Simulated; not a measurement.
# K2H7Al2, PBE: a self-consistent calculation at fixed positions

Program: an electronic-structure code (development build), plane waves with its own PAW datasets. The cell is a crystal's, with a point defect. It was generated, and needn't be a real material.

## Input

Lengths are in Å, energies in eV and positions fractional. Keys for the starting density, mixing and convergence are left out.

```yaml
crystal:
  lattice:
    - [0.147389, 5.302252, -0.026987]
    - [5.717741, 0.147389, 0.043267]
    - [2.882234, 2.756213, -6.483645]
  atoms:
    - { symbol: K, position: [0.380759, 0.114725, 0.761854] }
    - { symbol: K, position: [0.627418, 0.86337, 0.256414] }
    - { symbol: H, position: [0.903055, 0.830391, 0.916461] }
    - { symbol: H, position: [0.282677, 0.186679, 0.418636] }
    - { symbol: H, position: [0.69717, 0.303006, 0.908768] }
    - { symbol: H, position: [0.782881, 0.39801, 0.420873] }
    - { symbol: H, position: [0.699315, 0.804618, 0.5765] }
    - { symbol: H, position: [0.311454, 0.70959, 0.074935] }
    - { symbol: H, position: [0.211863, 0.612901, 0.571852] }
    - { symbol: Al, position: [0.891141, 0.62851, 0.744604] }
    - { symbol: Al, position: [0.092916, 0.397973, 0.253607] }
kpoints:
  mp_grid: { grid: [4, 4, 3], shift: [0.0, 0.0, 0.0] }
magnetization:
  spin_polarized: false
scf:
  occupations: { method: fermi_dirac }
  lower_state_search: "off"
hamiltonian:
  pseudopotentials: { kind: paw }
  xc: pbe
total_charge: 1
basis:
  ecutwfc: 420
```

## Result

- Free energy: -4262.3135 eV per cell, -387.4830 eV per atom (its zero depends on the PAW datasets)
- Energy extrapolated to zero smearing: -4262.3134 eV per cell
- Valence electrons: 30
- k-points at the start of the run: 26
- Spin: not polarised

Electrons near each atom are the smooth valence density's integral over a sphere (radii in Å: K 1.40, H 0.66, Al 1.40). The spheres may overlap, only waves up to 11 Å⁻¹ are summed, and the values aren't ionic charges.

| Atom | Electrons |
|---|---|
| K 1 | 7.80 |
| K 2 | 7.82 |
| H 3 | 0.58 |
| H 4 | 0.58 |
| H 5 | 0.60 |
| H 6 | 0.65 |
| H 7 | 0.61 |
| H 8 | 0.59 |
| H 9 | 0.64 |
| Al 10 | 1.82 |
| Al 11 | 1.76 |

Long-wave Fourier components of the smooth valence density, as its integral over the cell times exp(-iG·r), in electrons:

| h k l | d, Å | Re | Im |
|---|---|---|---|
| 0 0 1 | 6.491 | -0.89 | 0.69 |
| 0 1 0 | 5.258 | 6.66 | 2.03 |
| 0 1 1 | 5.197 | 7.94 | 1.21 |
| 1 0 1 | 4.922 | 6.52 | 0.15 |
| 1 0 0 | 4.886 | -7.56 | 1.04 |
| 1 1 1 | 3.992 | 0.66 | 0.89 |
| 1 -1 0 | 3.784 | -1.02 | -0.61 |
| 0 1 -1 | 3.475 | -5.64 | -0.59 |
| 0 1 2 | 3.423 | -3.93 | 1.21 |
| 1 1 0 | 3.405 | -11.8 | 0.28 |
| 1 1 2 | 3.396 | 13.6 | -0.55 |
| 1 0 2 | 3.369 | 5.62 | -0.29 |
| 1 0 -1 | 3.334 | -6.18 | -0.18 |
| 1 -1 1 | 3.295 | 11.1 | -1.63 |

This state isn't known to be the ground state.
